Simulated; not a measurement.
# AgF3K6, B3LYP5: a self-consistent calculation at fixed positions

Program: an electronic-structure code (development build), plane waves with its own PAW datasets. The system is an isolated atom, molecule or cluster in a periodic box.

## Input

Lengths are in Å, energies in eV and positions fractional. Keys for the starting density, mixing and convergence are left out.

```yaml
crystal:
  lattice:
    - [15.509403, 0.0, 0.0]
    - [0.0, 17.345206, 0.0]
    - [0.0, 0.0, 20.324044]
  atoms:
    - { symbol: Ag, position: [0.552741889, 0.505563343, 0.499220062] }
    - { symbol: F, position: [0.556237002, 0.54590952, 0.592207143] }
    - { symbol: K, position: [0.434643223, 0.655173201, 0.572374312] }
    - { symbol: K, position: [0.385642941, 0.597755, 0.406294047] }
    - { symbol: F, position: [0.564975949, 0.448516287, 0.407939801] }
    - { symbol: K, position: [0.614357059, 0.564447446, 0.705713496] }
    - { symbol: K, position: [0.510002826, 0.444209809, 0.294286504] }
    - { symbol: K, position: [0.443870616, 0.408122867, 0.625058672] }
    - { symbol: K, position: [0.415395297, 0.344826799, 0.455758392] }
    - { symbol: F, position: [0.544612046, 0.623385829, 0.454565234] }
kpoints:
  mp_grid: { grid: [1, 1, 1], shift: [0, 0, 0] }
magnetization:
  spin_polarized: false
scf:
  occupations: { method: fermi_dirac }
hamiltonian:
  pseudopotentials: { kind: paw }
  xc: b3lyp5
basis:
  ecutwfc: 420
```

## Result

- Free energy: -19280.9926 eV per cell, -1928.0993 eV per atom (its zero depends on the PAW datasets)
- Valence electrons: 94
- k-points at the start of the run: 1
- Spin: not polarised

Electrons near each atom are the smooth valence density's integral over a sphere (radii in Å: Ag 1.40, F 0.96, K 1.40). The spheres may overlap, only waves up to 11 Å⁻¹ are summed, and the values aren't ionic charges.

| Atom | Electrons |
|---|---|
| Ag 1 | 18.10 |
| F 2 | 6.73 |
| K 3 | 7.79 |
| K 4 | 7.80 |
| F 5 | 6.69 |
| K 6 | 7.81 |
| K 7 | 7.81 |
| K 8 | 7.80 |
| K 9 | 7.80 |
| F 10 | 6.68 |

Long-wave Fourier components of the smooth valence density, as its integral over the cell times exp(-iG·r), in electrons:

| h k l | d, Å | Re | Im |
|---|---|---|---|
| 0 0 1 | 20.324 | -72.1 | 0.67 |
| 0 1 0 | 17.345 | -77.8 | 6.01 |
| 1 0 0 | 15.509 | -82.7 | 2.99 |
| 0 1 1 | 13.194 | 53.0 | -5.95 |
| 0 1 -1 | 13.194 | 64.9 | -5.26 |
| 1 0 1 | 12.329 | 59.2 | 0.11 |
| 1 0 -1 | 12.329 | 68.7 | -0.57 |
| 1 1 0 | 11.562 | 66.1 | -11.1 |
| 1 -1 0 | 11.562 | 71.4 | -1.99 |
| 0 0 2 | 10.162 | 31.0 | 1.48 |
| 1 1 1 | 10.049 | -41.6 | 4.54 |
| 1 1 -1 | 10.049 | -60.8 | 12.3 |
| 1 -1 1 | 10.049 | -54.9 | 1.38 |
| 1 -1 -1 | 10.049 | -53.1 | -3.85 |

This state isn't known to be the ground state.
